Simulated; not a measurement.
# Bi2IO4Lu, a composed functional +U: a self-consistent calculation at fixed positions

Program: an electronic-structure code (development build), plane waves with its own PAW datasets. The cell is strained, with displaced atoms. It was generated, and needn't be a real material.

## Input

Lengths are in Å, energies in eV and positions fractional. Keys for the starting density, mixing and convergence are left out.

```yaml
crystal:
  lattice:
    - [3.937947, 0.005254, -0.074854]
    - [0.005254, 3.74542, 0.05278]
    - [-0.18454, 0.130121, 9.360223]
  atoms:
    - { symbol: Bi, position: [0.499826, 0.504499, 0.734752] }
    - { symbol: Bi, position: [0.502822, 0.520098, 0.265737] }
    - { symbol: I, position: [0.010605, 0.009496, 0.50612] }
    - { symbol: O, position: [0.483748, 0.005811, 0.856159] }
    - { symbol: O, position: [0.978303, 0.501653, 0.854691] }
    - { symbol: O, position: [0.51449, 0.006838, 0.147092] }
    - { symbol: O, position: [0.015713, 0.502673, 0.139214] }
    - { symbol: Lu, position: [0.99142, 0.004094, 0.011213] }
kpoints:
  mp_grid: { grid: [5, 5, 2], shift: [0.0, 0.5, 0.5] }
magnetization:
  spin_polarized: false
scf:
  occupations: { method: gaussian, width: 0.0487 }
  lower_state_search: "off"
hamiltonian:
  pseudopotentials: { kind: paw }
  xc: { exchange: r2scan, correlation: pbe }
  hubbard:
    projectors: all-electron-ortho-atomic
    sites:
      - { species: I, l: p, u_eff: 7.11 }
      - { species: O, l: p, u_eff: 6.88 }
basis:
  ecutwfc: 500
```

## Result

- Free energy: -49356.4500 eV per cell, -6169.5562 eV per atom (its zero depends on the PAW datasets)
- Energy extrapolated to zero smearing: -49356.4500 eV per cell
- Valence electrons: 96
- k-points at the start of the run: 25
- Spin: not polarised

Electrons near each atom are the smooth valence density's integral over a sphere (radii in Å: Bi 1.40, I 1.40, O 0.95, Lu 1.40). The spheres may overlap, only waves up to 11 Å⁻¹ are summed, and the values aren't ionic charges.

| Atom | Electrons |
|---|---|
| Bi 1 | 12.66 |
| Bi 2 | 12.63 |
| I 3 | 15.32 |
| O 4 | 5.85 |
| O 5 | 5.84 |
| O 6 | 5.89 |
| O 7 | 5.87 |
| Lu 8 | 22.81 |

Eigenvalues of the Hubbard occupation matrices (for one spin):

- I 3 5p: 0.93 0.94 0.95
- O 4 2p: 0.81 0.87 0.92
- O 5 2p: 0.81 0.87 0.91
- O 6 2p: 0.81 0.88 0.91
- O 7 2p: 0.82 0.87 0.90

Long-wave Fourier components of the smooth valence density, as its integral over the cell times exp(-iG·r), in electrons:

| h k l | d, Å | Re | Im |
|---|---|---|---|
| 0 0 1 | 9.352 | 19.6 | -0.90 |
| 0 0 2 | 4.676 | 7.50 | -3.86 |
| 1 0 0 | 3.936 | 12.4 | 0.52 |
| 0 1 0 | 3.744 | 12.3 | -0.04 |
| 1 0 -1 | 3.679 | 9.01 | 2.58 |
| 1 0 1 | 3.578 | 9.30 | 1.12 |
| 0 1 1 | 3.510 | 9.59 | -1.23 |
| 0 1 -1 | 3.443 | 7.93 | 1.04 |
| 0 0 3 | 3.117 | -5.79 | -2.72 |
| 1 0 -2 | 3.070 | 43.8 | 3.43 |
| 0 1 2 | 2.964 | 41.4 | -5.17 |
| 1 0 2 | 2.955 | 42.1 | -3.28 |
| 0 1 -2 | 2.884 | 40.9 | 0.93 |
| 1 1 0 | 2.718 | 22.1 | -1.65 |

This state isn't known to be the ground state.
